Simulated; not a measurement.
# Ge2S3, PBE: a self-consistent calculation at fixed positions

Program: an electronic-structure code (development build), plane waves with its own PAW datasets. The cell is a known structure type with other elements put in, then strained and with its atoms displaced. It was generated, and needn't be a real material.

## Input

Lengths are in Å, energies in eV and positions fractional. Keys for the starting density, mixing and convergence are left out.

```yaml
crystal:
  lattice:
    - [1.950009, 3.044583, -0.032981]
    - [-1.811565, 2.964652, 0.12654]
    - [-0.413679, -1.878626, 8.715514]
  atoms:
    - { symbol: Ge, position: [0.460687, 0.360174, 0.193104] }
    - { symbol: Ge, position: [0.646817, 0.625211, 0.812945] }
    - { symbol: S, position: [0.992061, 0.952058, 0.985132] }
    - { symbol: S, position: [0.197733, 0.173093, 0.632198] }
    - { symbol: S, position: [0.712332, 0.871151, 0.375353] }
kpoints:
  mp_grid: { grid: [6, 6, 2], shift: [0.0, 0.0, 0.5] }
magnetization:
  spin_polarized: false
scf:
  occupations: { method: gaussian, width: 0.0939 }
  lower_state_search: "off"
hamiltonian:
  pseudopotentials: { kind: paw }
  xc: pbe
basis:
  ecutwfc: 420
```

## Result

- Free energy: -11295.8633 eV per cell, -2259.1727 eV per atom (its zero depends on the PAW datasets)
- Energy extrapolated to zero smearing: -11295.8585 eV per cell
- Valence electrons: 46
- k-points at the start of the run: 36
- Spin: not polarised

Electrons near each atom are the smooth valence density's integral over a sphere (radii in Å: Ge 1.40, S 1.32). The spheres may overlap, only waves up to 11 Å⁻¹ are summed, and the values aren't ionic charges.

| Atom | Electrons |
|---|---|
| Ge 1 | 12.73 |
| Ge 2 | 12.81 |
| S 3 | 5.34 |
| S 4 | 5.13 |
| S 5 | 5.21 |

Long-wave Fourier components of the smooth valence density, as its integral over the cell times exp(-iG·r), in electrons:

| h k l | d, Å | Re | Im |
|---|---|---|---|
| 0 0 1 | 8.720 | 7.53 | 0.50 |
| 0 0 2 | 4.360 | -12.9 | 1.41 |
| 1 0 0 | 3.201 | -12.5 | 5.64 |
| 1 0 -1 | 3.194 | 2.66 | -2.68 |
| 0 1 0 | 3.126 | -7.29 | -0.23 |
| 0 1 -1 | 2.973 | 5.75 | 1.68 |
| 1 1 -1 | 2.971 | -12.9 | 5.11 |
| 1 1 0 | 2.946 | 1.28 | -0.46 |
| 0 1 1 | 2.914 | -14.4 | 0.31 |
| 0 0 3 | 2.907 | -10.8 | 1.35 |
| 1 0 1 | 2.846 | -8.77 | 6.55 |
| 1 0 -2 | 2.832 | 24.1 | -4.25 |
| 1 1 -2 | 2.695 | -8.95 | 4.47 |
| 1 1 1 | 2.641 | 22.2 | -3.89 |

This state isn't known to be the ground state.
